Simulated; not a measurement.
# B2Ge2Ta2, PBE with spin-orbit coupling: a self-consistent calculation at fixed positions

Program: an electronic-structure code (development build), plane waves with its own PAW datasets. The cell is a known structure type with other elements put in, at an estimated volume. It was generated, and needn't be a real material.

## Input

Lengths are in Å, energies in eV and positions fractional. Keys for the starting density, mixing and convergence are left out.

```yaml
crystal:
  lattice:
    - [3.170308, 0.0, 0.0]
    - [0.0, 3.170308, 0.0]
    - [0.0, 0.0, 7.118923]
  atoms:
    - { symbol: B, position: [0.0, 0.0, 0.0] }
    - { symbol: B, position: [0.5, 0.5, 0.0] }
    - { symbol: Ge, position: [0.5, 0.0, 0.609] }
    - { symbol: Ge, position: [0.0, 0.5, 0.391] }
    - { symbol: Ta, position: [0.5, 0.0, 0.256] }
    - { symbol: Ta, position: [0.0, 0.5, 0.744] }
kpoints:
  mp_grid: { grid: [6, 6, 3], shift: [0.0, 0.0, 0.0] }
magnetization:
  noncollinear: true
  spin_orbit: true
scf:
  occupations: { method: fermi_dirac }
hamiltonian:
  pseudopotentials: { kind: paw_fr }
  xc: pbe
basis:
  ecutwfc: 420
```

## Result

- Free energy: -28807.6173 eV per cell, -4801.2696 eV per atom (its zero depends on the PAW datasets)
- Energy extrapolated to zero smearing: -28807.5638 eV per cell
- Valence electrons: 60
- k-points at the start of the run: 20
- Spin: spinor wavefunctions, with every site's spin moment under 0.01 μB

Electrons near each atom are the smooth valence density's integral over a sphere (radii in Å: B 1.15, Ge 1.40, Ta 1.40). The spheres may overlap, only waves up to 11 Å⁻¹ are summed, and the values aren't ionic charges.

| Atom | Electrons |
|---|---|
| B 1 | 2.71 |
| B 2 | 2.71 |
| Ge 3 | 14.01 |
| Ge 4 | 14.01 |
| Ta 5 | 11.87 |
| Ta 6 | 11.87 |

Long-wave Fourier components of the smooth valence density, as its integral over the cell times exp(-iG·r), in electrons:

| h k l | d, Å | Re | Im |
|---|---|---|---|
| 0 0 1 | 7.119 | -15.7 | 0.00 |
| 0 0 2 | 3.559 | -8.26 | 0.00 |
| 0 1 1 | 2.896 | 0.00 | -0.62 |
| 0 1 -1 | 2.896 | 0.00 | 0.62 |
| 1 0 1 | 2.896 | 0.00 | 0.62 |
| 1 0 -1 | 2.896 | 0.00 | -0.62 |
| 0 0 3 | 2.373 | 10.5 | 0.00 |
| 0 1 2 | 2.367 | 0.00 | -15.6 |
| 0 1 -2 | 2.367 | 0.00 | 15.6 |
| 1 0 2 | 2.367 | 0.00 | 15.6 |
| 1 0 -2 | 2.367 | 0.00 | -15.6 |
| 1 1 0 | 2.242 | -23.1 | 0.00 |
| 1 -1 0 | 2.242 | -23.1 | 0.00 |
| 1 1 1 | 2.138 | 13.4 | 0.00 |

This state isn't known to be the ground state.
